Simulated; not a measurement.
# K5O15Cl5, BLYP: a self-consistent calculation at fixed positions

Program: an electronic-structure code (development build), plane waves with its own PAW datasets. The cell is a slab in vacuum. It was generated, and needn't be a real material.

## Input

Lengths are in Å, energies in eV and positions fractional. Keys for the starting density, mixing and convergence are left out.

```yaml
crystal:
  lattice:
    - [4.433437, 0.0, 0.0]
    - [-0.022682, 5.686173, 0.0]
    - [0.0, 0.0, 30.46919137]
  atoms:
    - { symbol: K, position: [0.062129, 0.690441, 0.31201173] }
    - { symbol: K, position: [0.163124, 0.176567, 0.41518412] }
    - { symbol: K, position: [0.251475, 0.706085, 0.51426498] }
    - { symbol: K, position: [0.381377, 0.216277, 0.61600095] }
    - { symbol: K, position: [0.487491, 0.724146, 0.71184329] }
    - { symbol: O, position: [0.549265, 0.392856, 0.28096224] }
    - { symbol: O, position: [0.691471, 0.862084, 0.37946899] }
    - { symbol: O, position: [0.745525, 0.397368, 0.48178992] }
    - { symbol: O, position: [0.871297, 0.903207, 0.57904775] }
    - { symbol: O, position: [0.977488, 0.412317, 0.6788778] }
    - { symbol: O, position: [0.198839, 0.197693, 0.31834466] }
    - { symbol: O, position: [0.297036, 0.676866, 0.41761146] }
    - { symbol: O, position: [0.420925, 0.183123, 0.52090472] }
    - { symbol: O, position: [0.55006, 0.725792, 0.61937893] }
    - { symbol: O, position: [0.624329, 0.222975, 0.72102968] }
    - { symbol: O, position: [0.547747, 0.972345, 0.27897032] }
    - { symbol: O, position: [0.666457, 0.500603, 0.37963557] }
    - { symbol: O, position: [0.729856, 0.009225, 0.47891709] }
    - { symbol: O, position: [0.872894, 0.513904, 0.58056784] }
    - { symbol: O, position: [0.982711, 0.020458, 0.68223409] }
    - { symbol: Cl, position: [0.511518, 0.180603, 0.30385036] }
    - { symbol: Cl, position: [0.63214, 0.684692, 0.40474726] }
    - { symbol: Cl, position: [0.731025, 0.207301, 0.50987593] }
    - { symbol: Cl, position: [0.832949, 0.719236, 0.61166614] }
    - { symbol: Cl, position: [0.953251, 0.219402, 0.70502846] }
kpoints:
  mp_grid: { grid: [4, 3, 1], shift: [0.0, 0.5, 0.0] }
magnetization:
  spin_polarized: false
scf:
  occupations: { method: fermi_dirac }
  lower_state_search: "off"
hamiltonian:
  pseudopotentials: { kind: paw }
  xc: blyp
efield:
  axis: 3
  dipole_correction: true
basis:
  ecutwfc: 420
```

## Result

- Free energy: -21648.0691 eV per cell, -865.9228 eV per atom (its zero depends on the PAW datasets)
- Energy extrapolated to zero smearing: -21648.0279 eV per cell
- Valence electrons: 170
- k-points at the start of the run: 7
- Spin: not polarised

Electrons near each atom are the smooth valence density's integral over a sphere (radii in Å: K 1.40, O 0.95, Cl 1.28). The spheres may overlap, only waves up to 11 Å⁻¹ are summed, and the values aren't ionic charges.

| Atom | Electrons |
|---|---|
| K 1 | 7.81 |
| K 2 | 7.81 |
| K 3 | 7.82 |
| K 4 | 7.82 |
| K 5 | 7.81 |
| O 6 | 6.03 |
| O 7 | 6.30 |
| O 8 | 6.10 |
| O 9 | 5.98 |
| O 10 | 6.15 |
| O 11 | 5.96 |
| O 12 | 5.86 |
| O 13 | 6.05 |
| O 14 | 6.34 |
| O 15 | 5.83 |
| O 16 | 6.00 |
| O 17 | 6.28 |
| O 18 | 5.95 |
| O 19 | 5.88 |
| O 20 | 6.20 |
| Cl 21 | 9.94 |
| Cl 22 | 10.92 |
| Cl 23 | 10.02 |
| Cl 24 | 10.31 |
| Cl 25 | 10.34 |

Long-wave Fourier components of the smooth valence density, as its integral over the cell times exp(-iG·r), in electrons:

| h k l | d, Å | Re | Im |
|---|---|---|---|
| 0 0 1 | 30.469 | -108 | 1.13 |
| 0 0 2 | 15.235 | -1.07 | -0.95 |
| 0 0 3 | 10.156 | 39.0 | 0.22 |
| 0 0 4 | 7.617 | 0.03 | 0.15 |
| 0 0 5 | 6.094 | -26.7 | -0.21 |
| 0 1 0 | 5.686 | 2.30 | -5.24 |
| 0 1 1 | 5.590 | 1.79 | -0.52 |
| 0 1 -1 | 5.590 | -2.14 | -1.46 |
| 0 1 2 | 5.327 | -3.55 | 6.07 |
| 0 1 -2 | 5.327 | -0.29 | 9.21 |
| 0 0 6 | 5.078 | 0.59 | -0.09 |
| 0 1 3 | 4.962 | -2.10 | 3.74 |
| 0 1 -3 | 4.962 | -1.05 | -0.37 |
| 0 1 4 | 4.557 | 10.1 | -21.0 |

This state isn't known to be the ground state.
